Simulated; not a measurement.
# BiRb2NaF6, a composed functional: a self-consistent calculation at fixed positions

Program: an electronic-structure code (development build), plane waves with its own PAW datasets. The cell is strained, with displaced atoms. It was generated, and needn't be a real material.

## Input

Lengths are in Å, energies in eV and positions fractional. Keys for the starting density, mixing and convergence are left out.

```yaml
crystal:
  lattice:
    - [0.202174, 4.529656, 4.488137]
    - [4.556275, 0.065387, 4.624924]
    - [4.60193, 4.712098, 0.019732]
  atoms:
    - { symbol: Bi, position: [0.013216, 0.001991, 0.003949] }
    - { symbol: Rb, position: [0.259218, 0.241289, 0.238474] }
    - { symbol: Rb, position: [0.751028, 0.740122, 0.759953] }
    - { symbol: Na, position: [0.502355, 0.494496, 0.507113] }
    - { symbol: F, position: [0.755422, 0.242403, 0.243763] }
    - { symbol: F, position: [0.239815, 0.767367, 0.244178] }
    - { symbol: F, position: [0.237273, 0.762796, 0.752055] }
    - { symbol: F, position: [0.759553, 0.236044, 0.753671] }
    - { symbol: F, position: [0.252325, 0.249763, 0.740158] }
    - { symbol: F, position: [0.764377, 0.767545, 0.23418] }
kpoints:
  mp_grid: { grid: [4, 4, 4], shift: [0.0, 0.0, 0.0] }
magnetization:
  spin_polarized: false
scf:
  occupations: { method: fermi_dirac }
  lower_state_search: "off"
hamiltonian:
  pseudopotentials: { kind: paw }
  xc: { exchange: r2scan, correlation: pbesol }
basis:
  ecutwfc: 500
```

## Result

- Free energy: -25364.0435 eV per cell, -2536.4044 eV per atom (its zero depends on the PAW datasets)
- Energy extrapolated to zero smearing: -25364.0435 eV per cell
- Valence electrons: 84
- k-points at the start of the run: 36
- Spin: not polarised

Electrons near each atom are the smooth valence density's integral over a sphere (radii in Å: Bi 1.40, Rb 1.40, Na 1.40, F 0.96). The spheres may overlap, only waves up to 11 Å⁻¹ are summed, and the values aren't ionic charges.

| Atom | Electrons |
|---|---|
| Bi 1 | 12.73 |
| Rb 2 | 7.45 |
| Rb 3 | 7.45 |
| Na 4 | 8.35 |
| F 5 | 6.76 |
| F 6 | 6.76 |
| F 7 | 6.75 |
| F 8 | 6.73 |
| F 9 | 6.75 |
| F 10 | 6.74 |

Long-wave Fourier components of the smooth valence density, as its integral over the cell times exp(-iG·r), in electrons:

| h k l | d, Å | Re | Im |
|---|---|---|---|
| 1 1 1 | 5.349 | 4.43 | -1.16 |
| 0 0 1 | 5.314 | 5.54 | 0.18 |
| 0 1 0 | 5.245 | 6.47 | -0.52 |
| 1 0 0 | 5.037 | 5.16 | -0.80 |
| 1 0 1 | 4.582 | 19.0 | -0.54 |
| 1 1 0 | 4.543 | 19.1 | 0.16 |
| 0 1 1 | 4.471 | 19.0 | -0.90 |
| 1 1 2 | 3.292 | 12.9 | -1.18 |
| 0 1 -1 | 3.271 | 13.2 | 2.56 |
| 1 2 1 | 3.245 | 12.9 | 0.51 |
| 2 1 1 | 3.183 | 12.6 | -0.57 |
| 1 0 -1 | 3.131 | 12.5 | 0.74 |
| 1 -1 0 | 3.115 | 12.5 | -2.27 |
| 1 0 2 | 2.810 | -1.36 | -0.29 |

This state isn't known to be the ground state.
